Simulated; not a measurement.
# Se4SnCdCu2, ωPBEh: a self-consistent calculation at fixed positions

Program: an electronic-structure code (development build), plane waves with its own PAW datasets. The cell is strained, with displaced atoms. It was generated, and needn't be a real material.

## Input

Lengths are in Å, energies in eV and positions fractional. Keys for the starting density, mixing and convergence are left out.

```yaml
crystal:
  lattice:
    - [-0.193903, 5.83705, -0.146255]
    - [5.504834, -0.193903, 0.121154]
    - [2.537048, 2.964526, -5.701447]
  atoms:
    - { symbol: Se, position: [0.386786, 0.357589, 0.733102] }
    - { symbol: Se, position: [0.587162, 0.154086, 0.291386] }
    - { symbol: Se, position: [0.822248, 0.878843, 0.716694] }
    - { symbol: Se, position: [0.081231, 0.604548, 0.298079] }
    - { symbol: Sn, position: [0.521271, 0.52393, 0.99959] }
    - { symbol: Cd, position: [0.97885, 0.003335, 0.977984] }
    - { symbol: Cu, position: [0.73033, 0.176353, 0.509259] }
    - { symbol: Cu, position: [0.218489, 0.734033, 0.482001] }
kpoints:
  mp_grid: { grid: [2, 2, 2], shift: [0, 0, 0] }
magnetization:
  spin_polarized: false
scf:
  occupations: { method: fermi_dirac, width: 0.0129 }
hamiltonian:
  pseudopotentials: { kind: paw }
  xc: wpbeh
basis:
  ecutwfc: 420
```

## Result

The hybrid ran on the mesh above. Its free energy and density were then corrected to a 4×4×3 mesh, by adding the change that a PBE run showed between the two meshes.

- Free energy: -49410.6189 eV per cell, -6176.3274 eV per atom (its zero depends on the PAW datasets)
- Valence electrons: 136
- k-points at the start of the run: 8
- Spin: not polarised

Electrons near each atom are the smooth valence density's integral over a sphere (radii in Å: Se 1.40, Sn 1.40, Cd 1.40, Cu 1.40). The spheres may overlap, only waves up to 11 Å⁻¹ are summed, and the values aren't ionic charges.

| Atom | Electrons |
|---|---|
| Se 1 | 15.14 |
| Se 2 | 15.43 |
| Se 3 | 15.73 |
| Se 4 | 15.37 |
| Sn 5 | 12.52 |
| Cd 6 | 18.75 |
| Cu 7 | 19.41 |
| Cu 8 | 18.84 |

Long-wave Fourier components of the smooth valence density, as its integral over the cell times exp(-iG·r), in electrons:

| h k l | d, Å | Re | Im |
|---|---|---|---|
| 0 0 1 | 5.680 | -18.2 | 2.16 |
| 1 0 1 | 5.285 | -2.13 | -0.88 |
| 1 0 0 | 5.083 | 3.00 | 7.66 |
| 0 1 0 | 5.024 | 10.2 | -1.20 |
| 0 1 1 | 4.868 | 1.47 | 6.13 |
| 1 -1 0 | 4.135 | -5.79 | 1.49 |
| 1 1 1 | 3.868 | -2.95 | -22.7 |
| 1 -1 1 | 3.450 | 46.9 | 47.0 |
| 1 0 2 | 3.246 | 17.5 | 5.97 |
| 1 -1 -1 | 3.245 | 62.9 | -45.6 |
| 1 1 2 | 3.202 | 50.5 | -23.5 |
| 1 1 0 | 3.192 | 40.0 | 55.8 |
| 0 1 -1 | 3.178 | -0.79 | -6.61 |
| 1 0 -1 | 3.107 | 8.61 | 3.80 |

This state isn't known to be the ground state.
